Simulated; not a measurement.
# Sc4Ru4Pb2, a composed functional: a self-consistent calculation at fixed positions

Program: an electronic-structure code (development build), plane waves with its own PAW datasets. The cell is a known structure type with other elements put in, then strained and with its atoms displaced. It was generated, and needn't be a real material.

## Input

Lengths are in Å, energies in eV and positions fractional. Keys for the starting density, mixing and convergence are left out.

```yaml
crystal:
  lattice:
    - [7.264978, 0.146002, 0.094473]
    - [0.146002, 7.291291, 0.195354]
    - [0.044961, 0.092972, 3.454017]
  atoms:
    - { symbol: Sc, position: [0.163641, 0.645939, 0.500321] }
    - { symbol: Sc, position: [0.331676, 0.172748, 0.528629] }
    - { symbol: Sc, position: [0.823406, 0.2958, 0.532905] }
    - { symbol: Sc, position: [0.687929, 0.790145, 0.528413] }
    - { symbol: Ru, position: [0.613214, 0.127428, 0.001635] }
    - { symbol: Ru, position: [0.885556, 0.628491, 0.011588] }
    - { symbol: Ru, position: [0.392531, 0.876381, 0.051049] }
    - { symbol: Ru, position: [0.115043, 0.386765, 0.024451] }
    - { symbol: Pb, position: [0.974242, 0.985928, 0.039615] }
    - { symbol: Pb, position: [0.509452, 0.5098, 0.976818] }
kpoints:
  mp_grid: { grid: [3, 3, 5], shift: [0.5, 0.0, 0.0] }
magnetization:
  spin_polarized: false
scf:
  occupations: { method: methfessel_paxton, width: 0.0739 }
  lower_state_search: "off"
hamiltonian:
  pseudopotentials: { kind: paw }
  xc: { exchange: r2scan, correlation: pbesol }
basis:
  ecutwfc: 500
```

## Result

- Free energy: -56041.5502 eV per cell, -5604.1550 eV per atom (its zero depends on the PAW datasets)
- Energy extrapolated to zero smearing: -56041.5499 eV per cell
- Valence electrons: 136
- k-points at the start of the run: 23
- Spin: not polarised

Electrons near each atom are the smooth valence density's integral over a sphere (radii in Å: Sc 1.40, Ru 1.40, Pb 1.40). The spheres may overlap, only waves up to 11 Å⁻¹ are summed, and the values aren't ionic charges.

| Atom | Electrons |
|---|---|
| Sc 1 | 9.80 |
| Sc 2 | 9.68 |
| Sc 3 | 9.74 |
| Sc 4 | 9.90 |
| Ru 5 | 15.41 |
| Ru 6 | 15.59 |
| Ru 7 | 15.25 |
| Ru 8 | 15.44 |
| Pb 9 | 12.26 |
| Pb 10 | 12.27 |

Long-wave Fourier components of the smooth valence density, as its integral over the cell times exp(-iG·r), in electrons:

| h k l | d, Å | Re | Im |
|---|---|---|---|
| 0 1 0 | 7.279 | -2.33 | 1.84 |
| 1 0 0 | 7.259 | 0.22 | 4.02 |
| 1 1 0 | 5.244 | -15.5 | 4.11 |
| 1 -1 0 | 5.042 | -12.7 | 1.25 |
| 0 2 0 | 3.640 | -0.01 | -5.24 |
| 2 0 0 | 3.630 | 7.57 | 2.06 |
| 0 0 1 | 3.450 | 31.8 | -2.88 |
| 1 2 0 | 3.306 | 11.9 | -3.98 |
| 2 1 0 | 3.300 | -8.90 | 9.74 |
| 1 -2 0 | 3.204 | -8.62 | -7.51 |
| 2 -1 0 | 3.199 | 9.94 | 6.21 |
| 0 1 1 | 3.183 | 3.39 | -1.56 |
| 1 0 1 | 3.146 | -4.44 | -0.80 |
| 1 0 -1 | 3.087 | 2.51 | 4.40 |

This state isn't known to be the ground state.
